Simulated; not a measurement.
# Cu2CaS2, a composed functional: a self-consistent calculation at fixed positions

Program: an electronic-structure code (development build), plane waves with its own PAW datasets. The cell matches entry 4001658 of the Crystallography Open Database, at 1.042 times its volume per atom.

## Input

Lengths are in Å, energies in eV and positions fractional. Keys for the starting density, mixing and convergence are left out.

```yaml
crystal:
  lattice:
    - [1.997111, 3.459097, 0.0]
    - [-1.997111, 3.459097, 0.0]
    - [0.0, 0.0, 6.612768]
  atoms:
    - { symbol: Cu, position: [0.3333, 0.3334, 0.37649], spin: 1.0 }
    - { symbol: Cu, position: [0.6667, 0.6666, 0.62351], spin: 1.0 }
    - { symbol: Ca, position: [0.0, 0.0, 0.0], spin: 0.0 }
    - { symbol: S, position: [0.3333, 0.3334, 0.7463], spin: 0.0 }
    - { symbol: S, position: [0.6667, 0.6666, 0.2537], spin: 0.0 }
kpoints:
  mp_grid: { grid: [3, 3, 2], shift: [0, 0, 0] }
magnetization:
  spin_polarized: true
scf:
  occupations: { method: cold, width: 0.1752 }
hamiltonian:
  pseudopotentials: { kind: paw }
  xc: { exchange: pbe, correlation: pbe, exx: { coeff: 0.429 } }
basis:
  ecutwfc: 420
```

## Result

The hybrid ran on the mesh above. Its free energy and density were then corrected to a 5×5×3 mesh, by adding the change that a PBE run showed between the two meshes.

- Free energy: -16878.8324 eV per cell, -3375.7665 eV per atom (its zero depends on the PAW datasets)
- Valence electrons: 60
- k-points at the start of the run: 8
- Spin: collinear, with every site's spin moment under 0.01 μB

Electrons near each atom are the smooth valence density's integral over a sphere (radii in Å: Cu 1.40, Ca 1.40, S 1.32). The spheres may overlap, only waves up to 11 Å⁻¹ are summed, and the values aren't ionic charges.

| Atom | Electrons |
|---|---|
| Cu 1 | 18.49 |
| Cu 2 | 18.49 |
| Ca 3 | 8.38 |
| S 4 | 5.49 |
| S 5 | 5.49 |

Long-wave Fourier components of the smooth valence density, as its integral over the cell times exp(-iG·r), in electrons:

| h k l | d, Å | Re | Im |
|---|---|---|---|
| 0 0 1 | 6.613 | -17.2 | 0.00 |
| 0 1 0 | 3.459 | -12.6 | 0.00 |
| 1 1 0 | 3.459 | -12.6 | 0.00 |
| 1 0 0 | 3.459 | -12.6 | 0.00 |
| 0 0 2 | 3.306 | 0.36 | 0.00 |
| 0 1 1 | 3.065 | 3.09 | 0.00 |
| 0 1 -1 | 3.065 | 29.5 | 0.00 |
| 1 0 1 | 3.065 | 3.07 | 0.00 |
| 1 0 -1 | 3.065 | 29.4 | 0.00 |
| 1 1 1 | 3.065 | 29.4 | 0.00 |
| 1 1 -1 | 3.065 | 3.07 | 0.00 |
| 0 1 2 | 2.390 | 28.4 | 0.00 |
| 0 1 -2 | 2.390 | -16.7 | 0.00 |
| 1 0 2 | 2.390 | 28.4 | 0.00 |

This state isn't known to be the ground state.
